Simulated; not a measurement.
# KF3Os, r2SCAN: a self-consistent calculation at fixed positions

Program: an electronic-structure code (development build), plane waves with its own PAW datasets. The cell is a known structure type with other elements put in, at an estimated volume. It was generated, and needn't be a real material.

## Input

Lengths are in Å, energies in eV and positions fractional. Keys for the starting density, mixing and convergence are left out.

```yaml
crystal:
  lattice:
    - [4.169346, 0.0, 0.0]
    - [0.0, 4.169346, 0.0]
    - [0.0, 0.0, 4.169346]
  atoms:
    - { symbol: K, position: [0.0, 0.0, 0.0] }
    - { symbol: F, position: [0.0, 0.5, 0.5] }
    - { symbol: F, position: [0.5, 0.0, 0.5] }
    - { symbol: F, position: [0.5, 0.5, 0.0] }
    - { symbol: Os, position: [0.5, 0.5, 0.5] }
kpoints:
  mp_grid: { grid: [4, 4, 4], shift: [0.5, 0.5, 0.5] }
magnetization:
  spin_polarized: false
scf:
  occupations: { method: fermi_dirac }
  lower_state_search: "off"
hamiltonian:
  pseudopotentials: { kind: paw }
  xc: r2scan
basis:
  ecutwfc: 500
```

## Result

- Free energy: -15368.2847 eV per cell, -3073.6569 eV per atom (its zero depends on the PAW datasets)
- Energy extrapolated to zero smearing: -15368.2835 eV per cell
- Valence electrons: 46
- k-points at the start of the run: 4
- Spin: not polarised

Electrons near each atom are the smooth valence density's integral over a sphere (radii in Å: K 1.40, F 0.96, Os 1.40). The spheres may overlap, only waves up to 11 Å⁻¹ are summed, and the values aren't ionic charges.

| Atom | Electrons |
|---|---|
| K 1 | 7.82 |
| F 2 | 6.78 |
| F 3 | 6.78 |
| F 4 | 6.78 |
| Os 5 | 14.90 |

Long-wave Fourier components of the smooth valence density, as its integral over the cell times exp(-iG·r), in electrons:

| h k l | d, Å | Re | Im |
|---|---|---|---|
| 0 0 1 | 4.169 | -11.5 | 0.00 |
| 0 1 0 | 4.169 | -11.5 | 0.00 |
| 1 0 0 | 4.169 | -11.5 | 0.00 |
| 0 1 1 | 2.948 | 8.48 | 0.00 |
| 0 1 -1 | 2.948 | 8.48 | 0.00 |
| 1 0 1 | 2.948 | 8.48 | 0.00 |
| 1 0 -1 | 2.948 | 8.48 | 0.00 |
| 1 1 0 | 2.948 | 8.48 | 0.00 |
| 1 -1 0 | 2.948 | 8.48 | 0.00 |
| 1 1 1 | 2.407 | 11.1 | 0.00 |
| 1 1 -1 | 2.407 | 11.1 | 0.00 |
| 1 -1 1 | 2.407 | 11.1 | 0.00 |
| 1 -1 -1 | 2.407 | 11.1 | 0.00 |
| 0 0 2 | 2.085 | 21.2 | 0.00 |

This state isn't known to be the ground state.
